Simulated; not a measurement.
# Co3YbB2, a composed functional: a self-consistent calculation at fixed positions

Program: an electronic-structure code (development build), plane waves with its own PAW datasets. The cell is strained, with displaced atoms. It was generated, and needn't be a real material.

## Input

Lengths are in Å, energies in eV and positions fractional. Keys for the starting density, mixing and convergence are left out.

```yaml
crystal:
  lattice:
    - [5.136121, 0.005222, -0.019137]
    - [-2.563538, 4.456062, 0.022304]
    - [-0.011594, 0.008909, 3.105567]
  atoms:
    - { symbol: Co, position: [0.494201, 0.97779, 0.489297] }
    - { symbol: Co, position: [0.516264, 0.495283, 0.515554] }
    - { symbol: Co, position: [0.00975, 0.487346, 0.484129] }
    - { symbol: Yb, position: [0.984215, 0.993934, 0.99238] }
    - { symbol: B, position: [0.320319, 0.660175, 0.994882] }
    - { symbol: B, position: [0.640634, 0.359483, 0.998565] }
kpoints:
  mp_grid: { grid: [4, 4, 6], shift: [0.0, 0.0, 0.0] }
magnetization:
  spin_polarized: false
scf:
  occupations: { method: fermi_dirac }
  lower_state_search: standard
hamiltonian:
  pseudopotentials: { kind: paw }
  xc: { exchange: r2scan, correlation: pbe }
basis:
  ecutwfc: 500
```

## Result

- Free energy: -29510.4390 eV per cell, -4918.4065 eV per atom (its zero depends on the PAW datasets)
- Energy extrapolated to zero smearing: -29510.2946 eV per cell
- Valence electrons: 81
- k-points at the start of the run: 52
- Spin: not polarised

Electrons near each atom are the smooth valence density's integral over a sphere (radii in Å: Co 1.39, Yb 1.40, B 1.15). The spheres may overlap, only waves up to 11 Å⁻¹ are summed, and the values aren't ionic charges.

| Atom | Electrons |
|---|---|
| Co 1 | 17.01 |
| Co 2 | 17.36 |
| Co 3 | 17.08 |
| Yb 4 | 22.12 |
| B 5 | 2.88 |
| B 6 | 3.00 |

Long-wave Fourier components of the smooth valence density, as its integral over the cell times exp(-iG·r), in electrons:

| h k l | d, Å | Re | Im |
|---|---|---|---|
| 0 1 0 | 4.459 | 2.43 | 1.36 |
| 1 0 0 | 4.455 | 2.74 | 1.74 |
| 1 -1 0 | 4.447 | 3.54 | 2.55 |
| 0 0 1 | 3.106 | -18.8 | -0.02 |
| 1 1 0 | 2.575 | 5.20 | -0.92 |
| 1 -2 0 | 2.570 | 5.28 | 3.08 |
| 2 -1 0 | 2.568 | 5.39 | 7.32 |
| 1 -1 -1 | 2.557 | 25.0 | -4.26 |
| 0 1 1 | 2.555 | 25.0 | 0.20 |
| 1 0 -1 | 2.552 | 25.3 | 2.10 |
| 1 0 1 | 2.543 | 24.7 | 0.44 |
| 0 1 -1 | 2.541 | 25.0 | 0.36 |
| 1 -1 1 | 2.535 | 25.6 | 3.20 |
| 0 2 0 | 2.229 | 43.4 | 6.26 |

This state isn't known to be the ground state.
